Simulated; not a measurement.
# Zn10La2, r2SCAN: a self-consistent calculation at fixed positions

Program: an electronic-structure code (development build), plane waves with its own PAW datasets. The cell is a slab in vacuum. It was generated, and needn't be a real material.

## Input

Lengths are in Å, energies in eV and positions fractional. Keys for the starting density, mixing and convergence are left out.

```yaml
crystal:
  lattice:
    - [4.300362, 0.0, 0.0]
    - [-0.160163, 9.374946, 0.0]
    - [0.0, 0.0, 18.393838]
  atoms:
    - { symbol: Zn, position: [0.990405, 0.454696, 0.0373] }
    - { symbol: Zn, position: [0.993274, 0.938146, 0.187979] }
    - { symbol: Zn, position: [0.992902, 0.78609, 0.038643] }
    - { symbol: Zn, position: [0.982411, 0.27229, 0.189443] }
    - { symbol: La, position: [0.988712, 0.118799, 0.035702] }
    - { symbol: La, position: [0.98543, 0.603376, 0.190107] }
    - { symbol: Zn, position: [0.500834, 0.622636, 0.036683] }
    - { symbol: Zn, position: [0.469713, 0.102051, 0.190427] }
    - { symbol: Zn, position: [0.495867, 0.859977, 0.112522] }
    - { symbol: Zn, position: [0.476663, 0.34398, 0.264103] }
    - { symbol: Zn, position: [0.487192, 0.360976, 0.112887] }
    - { symbol: Zn, position: [0.471545, 0.841429, 0.267391] }
kpoints:
  mp_grid: { grid: [4, 2, 1], shift: [0.5, 0.0, 0.0] }
magnetization:
  spin_polarized: false
scf:
  occupations: { method: fermi_dirac }
  lower_state_search: "off"
hamiltonian:
  pseudopotentials: { kind: paw }
  xc: r2scan
basis:
  ecutwfc: 500
```

## Result

- Free energy: -45783.5897 eV per cell, -3815.2991 eV per atom (its zero depends on the PAW datasets)
- Energy extrapolated to zero smearing: -45783.4674 eV per cell
- Valence electrons: 142
- k-points at the start of the run: 4
- Spin: not polarised

Electrons near each atom are the smooth valence density's integral over a sphere (radii in Å: Zn 1.40, La 1.40). The spheres may overlap, only waves up to 11 Å⁻¹ are summed, and the values aren't ionic charges.

| Atom | Electrons |
|---|---|
| Zn 1 | 11.19 |
| Zn 2 | 11.29 |
| Zn 3 | 11.23 |
| Zn 4 | 11.33 |
| La 5 | 8.12 |
| La 6 | 8.10 |
| Zn 7 | 11.19 |
| Zn 8 | 11.27 |
| Zn 9 | 11.30 |
| Zn 10 | 11.06 |
| Zn 11 | 11.22 |
| Zn 12 | 10.98 |

Long-wave Fourier components of the smooth valence density, as its integral over the cell times exp(-iG·r), in electrons:

| h k l | d, Å | Re | Im |
|---|---|---|---|
| 0 0 1 | 18.394 | 77.7 | -92.7 |
| 0 1 0 | 9.375 | 0.64 | 1.59 |
| 0 0 2 | 9.197 | -11.5 | -68.4 |
| 0 1 1 | 8.353 | -10.8 | -1.28 |
| 0 1 -1 | 8.353 | -0.41 | 13.5 |
| 0 1 2 | 6.565 | -17.6 | 11.5 |
| 0 1 -2 | 6.565 | -14.6 | 17.3 |
| 0 0 3 | 6.131 | -11.0 | -7.31 |
| 0 1 3 | 5.131 | -6.94 | 25.3 |
| 0 1 -3 | 5.131 | -26.8 | 4.75 |
| 0 2 0 | 4.688 | -9.33 | 25.6 |
| 0 0 4 | 4.598 | 23.1 | -6.99 |
| 0 2 1 | 4.542 | 23.0 | 13.1 |
| 0 2 -1 | 4.542 | -24.9 | -3.62 |

This state isn't known to be the ground state.
